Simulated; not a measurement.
# Ir5Sn10, r2SCAN: a self-consistent calculation at fixed positions

Program: an electronic-structure code (development build), plane waves with its own PAW datasets. The cell is a slab in vacuum. It was generated, and needn't be a real material.

## Input

Lengths are in Å, energies in eV and positions fractional. Keys for the starting density, mixing and convergence are left out.

```yaml
crystal:
  lattice:
    - [4.641715, 0.0, 0.0]
    - [-2.323322, 3.973871, 0.0]
    - [0.0, 0.0, 33.254252]
  atoms:
    - { symbol: Ir, position: [0.308067, 0.743551, 0.098698], spin: 1.0 }
    - { symbol: Ir, position: [0.694654, 0.397241, 0.203748], spin: 1.0 }
    - { symbol: Ir, position: [0.956102, 0.007142, 0.32893], spin: -1.0 }
    - { symbol: Ir, position: [0.273411, 0.658517, 0.439557], spin: -1.0 }
    - { symbol: Ir, position: [0.587438, 0.316025, 0.545877], spin: -1.0 }
    - { symbol: Sn, position: [0.261158, 0.766845, 0.011837] }
    - { symbol: Sn, position: [0.520131, 0.323648, 0.127349] }
    - { symbol: Sn, position: [0.958646, 0.018587, 0.245622] }
    - { symbol: Sn, position: [0.245451, 0.66517, 0.349933] }
    - { symbol: Sn, position: [0.610603, 0.313813, 0.460771] }
    - { symbol: Sn, position: [0.916279, 0.965555, 0.068731] }
    - { symbol: Sn, position: [0.207155, 0.605569, 0.186328] }
    - { symbol: Sn, position: [0.590191, 0.256026, 0.295407] }
    - { symbol: Sn, position: [0.906776, 0.951998, 0.401817] }
    - { symbol: Sn, position: [0.272188, 0.567637, 0.526039] }
kpoints:
  mp_grid: { grid: [5, 5, 1], shift: [0.0, 0.0, 0.0] }
magnetization:
  spin_polarized: true
scf:
  occupations: { method: fermi_dirac }
hamiltonian:
  pseudopotentials: { kind: paw }
  xc: r2scan
basis:
  ecutwfc: 500
```

## Result

- Free energy: -120125.1842 eV per cell, -8008.3456 eV per atom (its zero depends on the PAW datasets)
- Energy extrapolated to zero smearing: -120125.0496 eV per cell
- Valence electrons: 225
- k-points at the start of the run: 13
- Spin: collinear, with every site's spin moment under 0.01 μB

Electrons near each atom are the smooth valence density's integral over a sphere (radii in Å: Ir 1.40, Sn 1.40). The spheres may overlap, only waves up to 11 Å⁻¹ are summed, and the values aren't ionic charges.

| Atom | Electrons |
|---|---|
| Ir 1 | 16.07 |
| Ir 2 | 16.34 |
| Ir 3 | 16.24 |
| Ir 4 | 15.96 |
| Ir 5 | 15.88 |
| Sn 6 | 12.04 |
| Sn 7 | 12.36 |
| Sn 8 | 12.22 |
| Sn 9 | 12.31 |
| Sn 10 | 12.22 |
| Sn 11 | 12.25 |
| Sn 12 | 12.70 |
| Sn 13 | 12.26 |
| Sn 14 | 12.34 |
| Sn 15 | 12.30 |

Long-wave Fourier components of the smooth valence density, as its integral over the cell times exp(-iG·r), in electrons:

| h k l | d, Å | Re | Im |
|---|---|---|---|
| 0 0 1 | 33.254 | -30.0 | -120 |
| 0 0 2 | 16.627 | 21.0 | -9.90 |
| 0 0 3 | 11.085 | -20.3 | -23.7 |
| 0 0 4 | 8.314 | 6.69 | -18.1 |
| 0 0 5 | 6.651 | -9.50 | 5.06 |
| 0 0 6 | 5.542 | 0.48 | -16.0 |
| 0 0 7 | 4.751 | -1.53 | 1.53 |
| 0 0 8 | 4.157 | -29.6 | 12.4 |
| 1 -1 0 | 4.009 | -20.0 | -5.30 |
| 1 0 0 | 4.007 | -7.62 | -15.6 |
| 1 -1 1 | 3.981 | -4.96 | 0.26 |
| 1 -1 -1 | 3.981 | -1.83 | -3.53 |
| 1 0 1 | 3.978 | 7.58 | -17.3 |
| 1 0 -1 | 3.978 | 6.45 | 2.95 |

This state isn't known to be the ground state.
